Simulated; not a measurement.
# Zr2Pd6Si6, PBEsol: a self-consistent calculation at fixed positions

Program: an electronic-structure code (development build), plane waves with its own PAW datasets. The cell is strained, with displaced atoms. It was generated, and needn't be a real material.

## Input

Lengths are in Å, energies in eV and positions fractional. Keys for the starting density, mixing and convergence are left out.

```yaml
crystal:
  lattice:
    - [3.844158, 0.019929, -0.118271]
    - [1.881436, -7.618448, -0.082444]
    - [0.218352, -0.0211, -6.739268]
  atoms:
    - { symbol: Zr, position: [0.053988, 0.975027, 0.765704] }
    - { symbol: Zr, position: [0.965482, 0.005096, 0.226401] }
    - { symbol: Pd, position: [0.148649, 0.642876, 0.441293] }
    - { symbol: Pd, position: [0.748675, 0.361941, 0.974278] }
    - { symbol: Pd, position: [0.818599, 0.345211, 0.529048] }
    - { symbol: Pd, position: [0.152031, 0.612616, 0.050791] }
    - { symbol: Pd, position: [0.621826, 0.68685, 0.765359] }
    - { symbol: Pd, position: [0.333176, 0.338195, 0.221755] }
    - { symbol: Si, position: [0.409814, 0.180783, 0.976967] }
    - { symbol: Si, position: [0.562643, 0.884847, 0.452989] }
    - { symbol: Si, position: [0.597104, 0.868238, 0.016568] }
    - { symbol: Si, position: [0.462158, 0.13778, 0.501246] }
    - { symbol: Si, position: [0.264549, 0.465987, 0.751815] }
    - { symbol: Si, position: [0.768599, 0.517279, 0.205799] }
kpoints:
  mp_grid: { grid: [5, 3, 3], shift: [0.5, 0.0, 0.0] }
magnetization:
  spin_polarized: false
scf:
  occupations: { method: fermi_dirac }
hamiltonian:
  pseudopotentials: { kind: paw }
  xc: pbesol
basis:
  ecutwfc: 420
```

## Result

- Free energy: -53429.4963 eV per cell, -3816.3926 eV per atom (its zero depends on the PAW datasets)
- Energy extrapolated to zero smearing: -53429.4379 eV per cell
- Valence electrons: 156
- k-points at the start of the run: 23
- Spin: not polarised

Electrons near each atom are the smooth valence density's integral over a sphere (radii in Å: Zr 1.40, Pd 1.40, Si 1.40). The spheres may overlap, only waves up to 11 Å⁻¹ are summed, and the values aren't ionic charges.

| Atom | Electrons |
|---|---|
| Zr 1 | 10.18 |
| Zr 2 | 10.40 |
| Pd 3 | 17.47 |
| Pd 4 | 18.34 |
| Pd 5 | 17.53 |
| Pd 6 | 18.12 |
| Pd 7 | 17.72 |
| Pd 8 | 18.39 |
| Si 9 | 4.58 |
| Si 10 | 4.02 |
| Si 11 | 4.05 |
| Si 12 | 4.08 |
| Si 13 | 3.80 |
| Si 14 | 5.11 |

Long-wave Fourier components of the smooth valence density, as its integral over the cell times exp(-iG·r), in electrons:

| h k l | d, Å | Re | Im |
|---|---|---|---|
| 0 1 0 | 7.628 | -35.7 | -1.29 |
| 0 0 1 | 6.729 | 8.26 | -5.87 |
| 0 1 1 | 5.063 | -19.7 | 3.60 |
| 0 1 -1 | 5.030 | 10.5 | -6.91 |
| 0 2 0 | 3.814 | -6.86 | 4.50 |
| 1 0 0 | 3.732 | 12.8 | 1.06 |
| 1 1 0 | 3.713 | 18.3 | 6.66 |
| 0 0 2 | 3.365 | 8.96 | -1.99 |
| 1 0 1 | 3.349 | -29.0 | -7.15 |
| 1 1 1 | 3.341 | 34.8 | 6.89 |
| 0 2 1 | 3.328 | 11.2 | -2.58 |
| 0 2 -1 | 3.309 | 1.13 | 6.58 |
| 1 0 -1 | 3.184 | 17.8 | 6.90 |
| 1 1 -1 | 3.168 | -31.6 | 0.76 |

This state isn't known to be the ground state.
